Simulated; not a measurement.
# Rh2O6La2, r2SCAN: a self-consistent calculation at fixed positions

Program: an electronic-structure code (development build), plane waves with its own PAW datasets. The cell is a known structure type with other elements put in, at an estimated volume. It was generated, and needn't be a real material.

## Input

Lengths are in Å, energies in eV and positions fractional. Keys for the starting density, mixing and convergence are left out.

```yaml
crystal:
  lattice:
    - [4.00561837, 0.0, 0.0]
    - [0.0, 4.00561837, 0.0]
    - [0.0, 0.0, 8.01123674]
  symmetry: { detect: false, time_reversal: true }
  atoms:
    - { symbol: Rh, position: [0.0, 0.0, 0.0], spin: 4.0 }
    - { symbol: Rh, position: [0.0, 0.0, 0.5], spin: -4.0 }
    - { symbol: O, position: [0.5, 0.0, 0.0] }
    - { symbol: O, position: [0.5, 0.0, 0.5] }
    - { symbol: O, position: [0.0, 0.5, 0.0] }
    - { symbol: O, position: [0.0, 0.5, 0.5] }
    - { symbol: O, position: [0.0, 0.0, 0.25] }
    - { symbol: O, position: [0.0, 0.0, 0.75] }
    - { symbol: La, position: [0.5, 0.5, 0.25] }
    - { symbol: La, position: [0.5, 0.5, 0.75] }
kpoints:
  mp_grid: { grid: [5, 5, 3], shift: [0.0, 0.0, 0.0] }
magnetization:
  spin_polarized: true
scf:
  occupations: { method: gaussian, width: 0.0155 }
hamiltonian:
  pseudopotentials: { kind: paw }
  xc: r2scan
basis:
  ecutwfc: 500
```

## Result

- Free energy: -28777.4348 eV per cell, -2877.7435 eV per atom (its zero depends on the PAW datasets)
- Energy extrapolated to zero smearing: -28777.4346 eV per cell
- Valence electrons: 92
- k-points at the start of the run: 38
- Spin: collinear
- Total spin moment of the cell: about -0.1 μB

Electrons near each atom are the smooth valence density's integral over a sphere (radii in Å: Rh 1.40, O 0.95, La 1.40). The spheres may overlap, only waves up to 11 Å⁻¹ are summed, and the values aren't ionic charges. The spin moments are the program's own, from other spheres that don't overlap.

| Atom | Electrons | Spin moment, μB |
|---|---|---|
| Rh 1 | 16.86 | -0.02 |
| Rh 2 | 16.86 | -0.02 |
| O 3 | 5.72 | -0.01 |
| O 4 | 5.72 | -0.01 |
| O 5 | 5.72 | -0.01 |
| O 6 | 5.72 | -0.01 |
| O 7 | 5.72 | 0.00 |
| O 8 | 5.72 | 0.00 |
| La 9 | 7.99 | 0.00 |
| La 10 | 7.99 | 0.00 |

Long-wave Fourier components of the smooth valence density, as the integral over the cell of the density times exp(-iG·r), in electrons:

| h k l | d, Å | Re | Im |
|---|---|---|---|
| 0 0 2 | 4.006 | 24.2 | 0.00 |
| 0 1 0 | 4.006 | 24.2 | 0.00 |
| 1 0 0 | 4.006 | 24.2 | 0.00 |
| 0 1 2 | 2.832 | 18.6 | 0.00 |
| 0 1 -2 | 2.832 | 18.6 | 0.00 |
| 1 0 2 | 2.832 | 18.6 | 0.00 |
| 1 0 -2 | 2.832 | 18.6 | 0.00 |
| 1 1 0 | 2.832 | 18.6 | 0.00 |
| 1 -1 0 | 2.832 | 18.6 | 0.00 |
| 1 1 2 | 2.313 | -9.92 | 0.00 |
| 1 1 -2 | 2.313 | -9.92 | 0.00 |
| 1 -1 2 | 2.313 | -9.92 | 0.00 |
| 1 -1 -2 | 2.313 | -9.92 | 0.00 |
| 0 0 4 | 2.003 | 34.2 | 0.00 |

This state isn't known to be the ground state.
